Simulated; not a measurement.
# WFeBa2O6, ωPBEh: a self-consistent calculation at fixed positions

Program: an electronic-structure code (development build), plane waves with its own PAW datasets. The cell matches entry 1531103 of the Crystallography Open Database, at 0.995 times its volume per atom.

## Input

Lengths are in Å, energies in eV and positions fractional. Keys for the starting density, mixing and convergence are left out.

```yaml
crystal:
  lattice:
    - [-2.867992, 2.867992, 4.049276]
    - [2.867992, -2.867992, 4.049276]
    - [2.867992, 2.867992, -4.049276]
  atoms:
    - { symbol: W, position: [0.0, 0.0, 0.0] }
    - { symbol: Fe, position: [0.5, 0.5, 0.0] }
    - { symbol: Ba, position: [0.75, 0.25, 0.5] }
    - { symbol: Ba, position: [0.25, 0.75, 0.5] }
    - { symbol: O, position: [0.24, 0.238, 0.478] }
    - { symbol: O, position: [0.238, 0.76, 0.998] }
    - { symbol: O, position: [0.76, 0.762, 0.522] }
    - { symbol: O, position: [0.762, 0.24, 0.002] }
    - { symbol: O, position: [0.236, 0.236, 0.0] }
    - { symbol: O, position: [0.764, 0.764, 0.0] }
kpoints:
  mp_grid: { grid: [2, 2, 3], shift: [0, 0, 0] }
magnetization:
  spin_polarized: false
scf:
  occupations: { method: fermi_dirac, width: 0.0736 }
hamiltonian:
  pseudopotentials: { kind: paw }
  xc: wpbeh
basis:
  ecutwfc: 420
```

## Result

The hybrid ran on the mesh above. Its free energy and density were then corrected to a 4×4×5 mesh, by adding the change that a PBE run showed between the two meshes.

- Free energy: -30169.1078 eV per cell, -3016.9108 eV per atom (its zero depends on the PAW datasets)
- Valence electrons: 86
- k-points at the start of the run: 8
- Spin: not polarised

Electrons near each atom are the smooth valence density's integral over a sphere (radii in Å: W 1.40, Fe 1.40, Ba 1.40, O 0.95). The spheres may overlap, only waves up to 11 Å⁻¹ are summed, and the values aren't ionic charges.

| Atom | Electrons |
|---|---|
| W 1 | 13.39 |
| Fe 2 | 15.52 |
| Ba 3 | 7.38 |
| Ba 4 | 7.38 |
| O 5 | 5.76 |
| O 6 | 5.76 |
| O 7 | 5.76 |
| O 8 | 5.76 |
| O 9 | 5.77 |
| O 10 | 5.77 |

Long-wave Fourier components of the smooth valence density, as its integral over the cell times exp(-iG·r), in electrons:

| h k l | d, Å | Re | Im |
|---|---|---|---|
| 0 1 0 | 4.681 | -1.03 | 0.00 |
| 0 1 -1 | 4.681 | -1.03 | 0.00 |
| 1 0 0 | 4.681 | -1.03 | 0.00 |
| 1 0 -1 | 4.681 | -1.03 | 0.00 |
| 0 0 1 | 4.056 | 22.1 | 0.00 |
| 1 -1 0 | 4.056 | 22.1 | 0.00 |
| 1 1 -1 | 4.049 | 22.2 | 0.00 |
| 1 -1 1 | 2.868 | 15.4 | 0.00 |
| 1 -1 -1 | 2.868 | 15.4 | 0.00 |
| 0 2 -1 | 2.866 | 15.4 | 0.00 |
| 1 1 0 | 2.866 | 15.4 | 0.00 |
| 1 1 -2 | 2.866 | 15.4 | 0.00 |
| 2 0 -1 | 2.866 | 15.4 | 0.00 |
| 2 -1 -1 | 2.446 | -4.75 | 0.00 |

This state isn't known to be the ground state.
